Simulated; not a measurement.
# H2Ho, PBE: a self-consistent calculation at fixed positions

Program: an electronic-structure code (development build), plane waves with its own PAW datasets. The cell is a known structure type with other elements put in, then strained and with its atoms displaced. It was generated, and needn't be a real material.

## Input

Lengths are in Å, energies in eV and positions fractional. Keys for the starting density, mixing and convergence are left out.

```yaml
crystal:
  lattice:
    - [3.312851, 0.026544, -0.014569]
    - [-1.633438, 2.796201, 0.025067]
    - [-0.016931, 0.023863, 3.849894]
  atoms:
    - { symbol: H, position: [0.335068, 0.662523, 0.495004] }
    - { symbol: H, position: [0.685956, 0.328613, 0.516024] }
    - { symbol: Ho, position: [0.997862, 0.03555, 0.992567] }
kpoints:
  mp_grid: { grid: [6, 6, 5], shift: [0.0, 0.5, 0.0] }
magnetization:
  spin_polarized: false
scf:
  occupations: { method: fermi_dirac }
  lower_state_search: "off"
hamiltonian:
  pseudopotentials: { kind: paw }
  xc: pbe
basis:
  ecutwfc: 420
```

## Result

- Free energy: -11348.5877 eV per cell, -3782.8626 eV per atom (its zero depends on the PAW datasets)
- Energy extrapolated to zero smearing: -11348.2831 eV per cell
- Valence electrons: 23
- k-points at the start of the run: 90
- Spin: not polarised

Electrons near each atom are the smooth valence density's integral over a sphere (radii in Å: H 0.66, Ho 1.40). The spheres may overlap, only waves up to 11 Å⁻¹ are summed, and the values aren't ionic charges.

| Atom | Electrons |
|---|---|
| H 1 | 0.56 |
| H 2 | 0.56 |
| Ho 3 | 19.01 |

Long-wave Fourier components of the smooth valence density, as the integral over the cell of the density times exp(-iG·r), in electrons:

| h k l | d, Å | Re | Im |
|---|---|---|---|
| 0 0 1 | 3.850 | 14.1 | 0.81 |
| 1 0 0 | 2.874 | 12.5 | 0.22 |
| 1 -1 0 | 2.833 | 11.9 | 3.14 |
| 0 1 0 | 2.809 | 11.9 | -2.89 |
| 1 0 -1 | 2.304 | 11.6 | -0.38 |
| 1 0 1 | 2.301 | 11.4 | 0.61 |
| 1 -1 -1 | 2.297 | 11.3 | 2.05 |
| 0 1 1 | 2.283 | 11.3 | -1.92 |
| 1 -1 1 | 2.267 | 11.0 | 2.94 |
| 0 1 -1 | 2.256 | 10.8 | -2.84 |
| 0 0 2 | 1.925 | 9.75 | 0.78 |
| 2 -1 0 | 1.656 | 7.55 | 1.70 |
| 1 1 0 | 1.642 | 7.51 | -1.51 |
| 1 -2 0 | 1.619 | 6.76 | 3.03 |

This state isn't known to be the ground state. Spin polarisation was switched off, and a magnetic state may lie much lower.
